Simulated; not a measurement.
# Pb2S4N4C4, a composed functional: a self-consistent calculation at fixed positions

Program: an electronic-structure code (development build), plane waves with its own PAW datasets. The cell is disordered. It was generated, and needn't be a real material.

## Input

Lengths are in Å, energies in eV and positions fractional. Keys for the starting density, mixing and convergence are left out.

```yaml
crystal:
  lattice:
    - [6.618356, -0.285573, -0.543316]
    - [0.11944, 6.71622, -1.231369]
    - [-0.557498, 0.281736, 6.310042]
  atoms:
    - { symbol: Pb, position: [0.472179, 0.925449, 0.115739] }
    - { symbol: Pb, position: [0.675094, 0.556019, 0.410983] }
    - { symbol: S, position: [0.923276, 0.125239, 0.231011] }
    - { symbol: S, position: [0.277306, 0.623698, 0.694923] }
    - { symbol: S, position: [0.335959, 0.358207, 0.018505] }
    - { symbol: S, position: [0.325357, 0.240724, 0.468664] }
    - { symbol: "N", position: [0.037045, 0.629219, 0.979181] }
    - { symbol: "N", position: [0.149149, 0.838197, 0.355847] }
    - { symbol: "N", position: [0.965233, 0.227976, 0.86346] }
    - { symbol: "N", position: [0.081767, 0.495951, 0.303958] }
    - { symbol: C, position: [0.196324, 0.004658, 0.718286] }
    - { symbol: C, position: [0.7166, 0.163323, 0.54963] }
    - { symbol: C, position: [0.655743, 0.437353, 0.841581] }
    - { symbol: C, position: [0.537547, 0.907861, 0.666417] }
kpoints:
  mp_grid: { grid: [3, 3, 3], shift: [0.5, 0.0, 0.0] }
magnetization:
  spin_polarized: false
scf:
  occupations: { method: fermi_dirac, width: 0.1005 }
  lower_state_search: "off"
hamiltonian:
  pseudopotentials: { kind: paw }
  xc: { exchange: r2scan, correlation: pbe }
basis:
  ecutwfc: 500
```

## Result

- Free energy: -29959.7079 eV per cell, -2139.9791 eV per atom (its zero depends on the PAW datasets)
- Energy extrapolated to zero smearing: -29959.5396 eV per cell
- Valence electrons: 88
- k-points at the start of the run: 14
- Spin: not polarised

Electrons near each atom are the smooth valence density's integral over a sphere (radii in Å: Pb 1.40, S 1.32, N 1.02, C 1.06). The spheres may overlap, only waves up to 11 Å⁻¹ are summed, and the values aren't ionic charges.

| Atom | Electrons |
|---|---|
| Pb 1 | 11.70 |
| Pb 2 | 11.70 |
| S 3 | 4.82 |
| S 4 | 4.85 |
| S 5 | 4.87 |
| S 6 | 4.87 |
| N 7 | 4.09 |
| N 8 | 4.14 |
| N 9 | 4.12 |
| N 10 | 4.15 |
| C 11 | 2.89 |
| C 12 | 2.97 |
| C 13 | 2.88 |
| C 14 | 2.97 |

Long-wave Fourier components of the smooth valence density, as the integral over the cell of the density times exp(-iG·r), in electrons:

| h k l | d, Å | Re | Im |
|---|---|---|---|
| 0 1 0 | 6.761 | -3.11 | 0.51 |
| 1 0 0 | 6.545 | -7.50 | -5.00 |
| 0 0 1 | 6.185 | -2.80 | -9.15 |
| 1 0 -1 | 4.945 | -0.65 | -6.90 |
| 0 1 -1 | 4.922 | 2.38 | 0.06 |
| 1 -1 0 | 4.785 | -8.07 | -0.58 |
| 1 1 0 | 4.624 | -2.20 | -11.0 |
| 0 1 1 | 4.273 | 9.77 | -1.48 |
| 1 1 -1 | 4.167 | -4.31 | -3.25 |
| 1 0 1 | 4.150 | 3.59 | -5.34 |
| 1 -1 -1 | 3.836 | -6.66 | 7.05 |
| 1 -1 1 | 3.736 | -10.8 | 8.86 |
| 0 2 0 | 3.380 | 9.95 | -1.53 |
| 1 1 1 | 3.366 | -8.33 | 8.66 |

This state isn't known to be the ground state.
